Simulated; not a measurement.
# O4K2U, RPBE: a self-consistent calculation at fixed positions

Program: an electronic-structure code (development build), plane waves with its own PAW datasets. The cell matches entry 1530199 of the Crystallography Open Database, at 1.012 times its volume per atom.

## Input

Lengths are in Å, energies in eV and positions fractional. Keys for the starting density, mixing and convergence are left out.

```yaml
crystal:
  lattice:
    - [0.0, 4.352861, 0.0]
    - [4.352861, 0.0, 0.0]
    - [2.17643, 2.17643, -6.592049]
  atoms:
    - { symbol: O, position: [0.151, 0.151, 0.698] }
    - { symbol: O, position: [0.849, 0.849, 0.302] }
    - { symbol: O, position: [0.5, 0.0, 0.0] }
    - { symbol: O, position: [0.0, 0.5, 0.0] }
    - { symbol: K, position: [0.352, 0.352, 0.296] }
    - { symbol: K, position: [0.648, 0.648, 0.704] }
    - { symbol: U, position: [0.0, 0.0, 0.0] }
kpoints:
  mp_grid: { grid: [4, 4, 3], shift: [0.0, 0.0, 0.5] }
magnetization:
  spin_polarized: false
scf:
  occupations: { method: fermi_dirac }
  lower_state_search: "off"
hamiltonian:
  pseudopotentials: { kind: paw }
  xc: rpbe
basis:
  ecutwfc: 420
```

## Result

- Free energy: -19479.0223 eV per cell, -2782.7175 eV per atom (its zero depends on the PAW datasets)
- Energy extrapolated to zero smearing: -19479.0223 eV per cell
- Valence electrons: 56
- k-points at the start of the run: 17
- Spin: not polarised

Electrons near each atom are the smooth valence density's integral over a sphere (radii in Å: O 0.95, K 1.40, U 1.40). The spheres may overlap, only waves up to 11 Å⁻¹ are summed, and the values aren't ionic charges.

| Atom | Electrons |
|---|---|
| O 1 | 5.68 |
| O 2 | 5.68 |
| O 3 | 5.72 |
| O 4 | 5.72 |
| K 5 | 7.86 |
| K 6 | 7.86 |
| U 7 | 11.51 |

Long-wave Fourier components of the smooth valence density, as the integral over the cell of the density times exp(-iG·r), in electrons:

| h k l | d, Å | Re | Im |
|---|---|---|---|
| 0 0 1 | 6.592 | 14.6 | 0.00 |
| 0 1 0 | 4.133 | 6.68 | 0.00 |
| 0 1 1 | 4.133 | 6.68 | 0.00 |
| 1 0 0 | 4.133 | 6.68 | 0.00 |
| 1 0 1 | 4.133 | 6.68 | 0.00 |
| 0 0 2 | 3.296 | -1.12 | 0.00 |
| 0 1 2 | 3.093 | 6.55 | 0.00 |
| 0 1 -1 | 3.093 | 6.55 | 0.00 |
| 1 0 2 | 3.093 | 6.55 | 0.00 |
| 1 0 -1 | 3.093 | 6.55 | 0.00 |
| 1 -1 0 | 3.078 | 16.0 | 0.00 |
| 1 1 1 | 3.078 | 16.0 | 0.00 |
| 1 1 2 | 2.789 | -9.37 | 0.00 |
| 1 -1 1 | 2.789 | -9.37 | 0.00 |

This state isn't known to be the ground state.
